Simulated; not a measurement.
# Bi4Nd2Au2, PBE: a self-consistent calculation at fixed positions

Program: an electronic-structure code (development build), plane waves with its own PAW datasets. The cell is strained, with displaced atoms. It was generated, and needn't be a real material.

## Input

Lengths are in Å, energies in eV and positions fractional. Keys for the starting density, mixing and convergence are left out.

```yaml
crystal:
  lattice:
    - [4.752399, -0.041515, 0.044986]
    - [-0.041515, 4.46109, -0.054288]
    - [0.096375, -0.116303, 9.908964]
  atoms:
    - { symbol: Bi, position: [0.227311, 0.215631, 0.789704] }
    - { symbol: Bi, position: [0.702026, 0.704635, 0.195614] }
    - { symbol: Nd, position: [0.695065, 0.669001, 0.776183] }
    - { symbol: Nd, position: [0.262387, 0.240921, 0.264233] }
    - { symbol: Bi, position: [0.732338, 0.254673, 0.511504] }
    - { symbol: Bi, position: [0.23514, 0.717815, 0.501346] }
    - { symbol: Au, position: [0.789186, 0.286836, 0.980378] }
    - { symbol: Au, position: [0.264481, 0.741539, 0.987397] }
kpoints:
  mp_grid: { grid: [4, 4, 2], shift: [0.5, 0.0, 0.5] }
magnetization:
  spin_polarized: false
scf:
  occupations: { method: fermi_dirac }
  lower_state_search: "off"
hamiltonian:
  pseudopotentials: { kind: paw }
  xc: pbe
basis:
  ecutwfc: 420
```

## Result

- Free energy: -90547.0847 eV per cell, -11318.3856 eV per atom (its zero depends on the PAW datasets)
- Energy extrapolated to zero smearing: -90546.4874 eV per cell
- Valence electrons: 126
- k-points at the start of the run: 16
- Spin: not polarised

Electrons near each atom are the smooth valence density's integral over a sphere (radii in Å: Bi 1.40, Nd 1.40, Au 1.40). The spheres may overlap, only waves up to 11 Å⁻¹ are summed, and the values aren't ionic charges.

| Atom | Electrons |
|---|---|
| Bi 1 | 12.95 |
| Bi 2 | 12.93 |
| Nd 3 | 11.66 |
| Nd 4 | 11.57 |
| Bi 5 | 12.90 |
| Bi 6 | 12.91 |
| Au 7 | 17.89 |
| Au 8 | 17.83 |

Long-wave Fourier components of the smooth valence density, as its integral over the cell times exp(-iG·r), in electrons:

| h k l | d, Å | Re | Im |
|---|---|---|---|
| 0 0 1 | 9.905 | 17.2 | 5.04 |
| 0 0 2 | 4.953 | 15.0 | 7.88 |
| 1 0 0 | 4.751 | -3.80 | -1.35 |
| 0 1 0 | 4.460 | -11.7 | -1.19 |
| 1 0 1 | 4.316 | 1.98 | 5.03 |
| 1 0 -1 | 4.253 | 0.52 | 0.33 |
| 0 1 -1 | 4.103 | -6.70 | 4.03 |
| 0 1 1 | 4.031 | 0.97 | 3.07 |
| 1 0 2 | 3.461 | 14.8 | 3.19 |
| 1 0 -2 | 3.397 | -3.06 | -0.92 |
| 0 1 -2 | 3.354 | -10.9 | 2.02 |
| 0 0 3 | 3.302 | -7.91 | 8.46 |
| 1 -1 0 | 3.281 | -10.7 | -0.96 |
| 0 1 2 | 3.276 | 6.25 | 3.11 |

This state isn't known to be the ground state.
